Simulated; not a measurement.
# Cs2Tb2Cd2Te6, r2SCAN: a self-consistent calculation at fixed positions

Program: an electronic-structure code (development build), plane waves with its own PAW datasets. The cell is strained, with displaced atoms. It was generated, and needn't be a real material.

## Input

Lengths are in Å, energies in eV and positions fractional. Keys for the starting density, mixing and convergence are left out.

```yaml
crystal:
  lattice:
    - [4.459969, 0.006586, -0.084547]
    - [2.217695, -8.266968, 0.201322]
    - [0.221549, 0.342053, -11.390405]
  atoms:
    - { symbol: Cs, position: [0.767223, 0.525781, 0.227731] }
    - { symbol: Cs, position: [0.266843, 0.529891, 0.767904] }
    - { symbol: Tb, position: [0.034744, 0.965065, 0.472571] }
    - { symbol: Tb, position: [0.023042, 0.995673, 0.013993] }
    - { symbol: Cd, position: [0.502547, 0.075684, 0.259435] }
    - { symbol: Cd, position: [0.585305, 0.91991, 0.759149] }
    - { symbol: Te, position: [0.339293, 0.265927, 0.453256] }
    - { symbol: Te, position: [0.613012, 0.76043, 0.937647] }
    - { symbol: Te, position: [0.608892, 0.75333, 0.535517] }
    - { symbol: Te, position: [0.393241, 0.251147, 0.07073] }
    - { symbol: Te, position: [0.091784, 0.867628, 0.257285] }
    - { symbol: Te, position: [0.923109, 0.142055, 0.786445] }
kpoints:
  mp_grid: { grid: [4, 2, 2], shift: [0.5, 0.5, 0.5] }
magnetization:
  spin_polarized: false
scf:
  occupations: { method: fermi_dirac }
  lower_state_search: standard
hamiltonian:
  pseudopotentials: { kind: paw }
  xc: r2scan
basis:
  ecutwfc: 500
```

## Result

- Free energy: -89792.3349 eV per cell, -7482.6946 eV per atom (its zero depends on the PAW datasets)
- Energy extrapolated to zero smearing: -89792.2739 eV per cell
- Valence electrons: 192
- k-points at the start of the run: 8
- Spin: not polarised

Electrons near each atom are the smooth valence density's integral over a sphere (radii in Å: Cs 1.40, Tb 1.40, Cd 1.40, Te 1.40). The spheres may overlap, only waves up to 11 Å⁻¹ are summed, and the values aren't ionic charges.

| Atom | Electrons |
|---|---|
| Cs 1 | 6.71 |
| Cs 2 | 6.71 |
| Tb 3 | 16.91 |
| Tb 4 | 16.79 |
| Cd 5 | 18.90 |
| Cd 6 | 18.87 |
| Te 7 | 14.15 |
| Te 8 | 14.37 |
| Te 9 | 14.25 |
| Te 10 | 14.25 |
| Te 11 | 14.44 |
| Te 12 | 14.20 |

Long-wave Fourier components of the smooth valence density, as its integral over the cell times exp(-iG·r), in electrons:

| h k l | d, Å | Re | Im |
|---|---|---|---|
| 0 0 1 | 11.369 | 3.34 | -6.80 |
| 0 1 0 | 8.259 | 71.5 | 6.68 |
| 0 1 -1 | 6.879 | 16.5 | -0.41 |
| 0 1 1 | 6.501 | -11.8 | -9.21 |
| 0 0 2 | 5.685 | -0.17 | 14.4 |
| 0 1 -2 | 4.818 | -2.22 | -7.63 |
| 0 1 2 | 4.558 | -10.2 | 12.8 |
| 1 0 0 | 4.305 | -15.5 | 0.12 |
| 1 1 0 | 4.302 | -12.2 | 3.74 |
| 0 2 0 | 4.130 | 2.77 | 8.72 |
| 1 0 1 | 4.098 | -20.8 | 4.15 |
| 1 1 1 | 4.053 | 20.6 | -3.71 |
| 1 1 -1 | 3.995 | -12.5 | 1.80 |
| 1 0 -1 | 3.958 | 22.1 | 7.50 |

This state isn't known to be the ground state.
